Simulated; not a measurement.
# Ti2Cl6Cs2, PBE +U: a self-consistent calculation at fixed positions

Program: an electronic-structure code (development build), plane waves with its own PAW datasets. The cell is a known structure type with other elements put in, at an estimated volume. It was generated, and needn't be a real material.

## Input

Lengths are in Å, energies in eV and positions fractional. Keys for the starting density, mixing and convergence are left out.

```yaml
crystal:
  lattice:
    - [5.29809305, 0.0, 0.0]
    - [0.0, 5.29809305, 0.0]
    - [0.0, 0.0, 10.5961861]
  atoms:
    - { symbol: Ti, position: [0.0, 0.0, 0.0], spin: 1.0 }
    - { symbol: Ti, position: [0.0, 0.0, 0.5], spin: -1.0 }
    - { symbol: Cl, position: [0.5, 0.0, 0.0] }
    - { symbol: Cl, position: [0.5, 0.0, 0.5] }
    - { symbol: Cl, position: [0.0, 0.5, 0.0] }
    - { symbol: Cl, position: [0.0, 0.5, 0.5] }
    - { symbol: Cl, position: [0.0, 0.0, 0.25] }
    - { symbol: Cl, position: [0.0, 0.0, 0.75] }
    - { symbol: Cs, position: [0.5, 0.5, 0.25] }
    - { symbol: Cs, position: [0.5, 0.5, 0.75] }
kpoints:
  mp_grid: { grid: [4, 4, 2], shift: [0.0, 0.0, 0.5] }
magnetization:
  spin_polarized: true
scf:
  occupations: { method: gaussian, width: 0.0217 }
hamiltonian:
  pseudopotentials: { kind: paw }
  xc: pbe
  hubbard:
    sites: [{ species: Ti, l: d, u_eff: 5.43 }]
    projectors: all-electron-ortho-atomic
basis:
  ecutwfc: 420
```

## Result

- Free energy: -22830.8278 eV per cell, -2283.0828 eV per atom (its zero depends on the PAW datasets)
- Energy extrapolated to zero smearing: -22830.8278 eV per cell
- Valence electrons: 84
- k-points at the start of the run: 16 (the crystal's symmetry wasn't imposed)
- Spin: collinear
- Total spin moment of the cell: about 0.0 μB

Electrons near each atom are the smooth valence density's integral over a sphere (radii in Å: Ti 1.40, Cl 1.28, Cs 1.40). The spheres may overlap, only waves up to 11 Å⁻¹ are summed, and the values aren't ionic charges. The spin moments are the program's own, from other spheres that don't overlap.

| Atom | Electrons | Spin moment, μB |
|---|---|---|
| Ti 1 | 10.46 | 1.65 |
| Ti 2 | 10.46 | -1.65 |
| Cl 3 | 6.26 | 0.00 |
| Cl 4 | 6.26 | 0.00 |
| Cl 5 | 6.26 | 0.00 |
| Cl 6 | 6.26 | 0.00 |
| Cl 7 | 6.26 | 0.00 |
| Cl 8 | 6.26 | 0.00 |
| Cs 9 | 6.68 | 0.00 |
| Cs 10 | 6.68 | 0.00 |

Long-wave Fourier components of the smooth valence density, as its integral over the cell times exp(-iG·r), in electrons:

| h k l | d, Å | Re | Im |
|---|---|---|---|
| 0 0 2 | 5.298 | 18.8 | 0.00 |
| 0 1 0 | 5.298 | 18.8 | 0.00 |
| 1 0 0 | 5.298 | 18.8 | 0.00 |
| 1 0 1 | 4.739 | -0.03 | 0.00 |
| 1 0 -1 | 4.739 | 0.03 | 0.00 |
| 0 1 2 | 3.746 | 16.1 | 0.00 |
| 0 1 -2 | 3.746 | 16.0 | 0.00 |
| 1 0 2 | 3.746 | 16.1 | 0.00 |
| 1 0 -2 | 3.746 | 16.1 | 0.00 |
| 1 1 0 | 3.746 | 16.1 | 0.00 |
| 1 -1 0 | 3.746 | 16.1 | 0.00 |
| 1 1 1 | 3.532 | -0.06 | 0.00 |
| 1 1 -1 | 3.532 | -0.04 | 0.00 |
| 1 -1 1 | 3.532 | 0.04 | 0.00 |

This state isn't known to be the ground state.
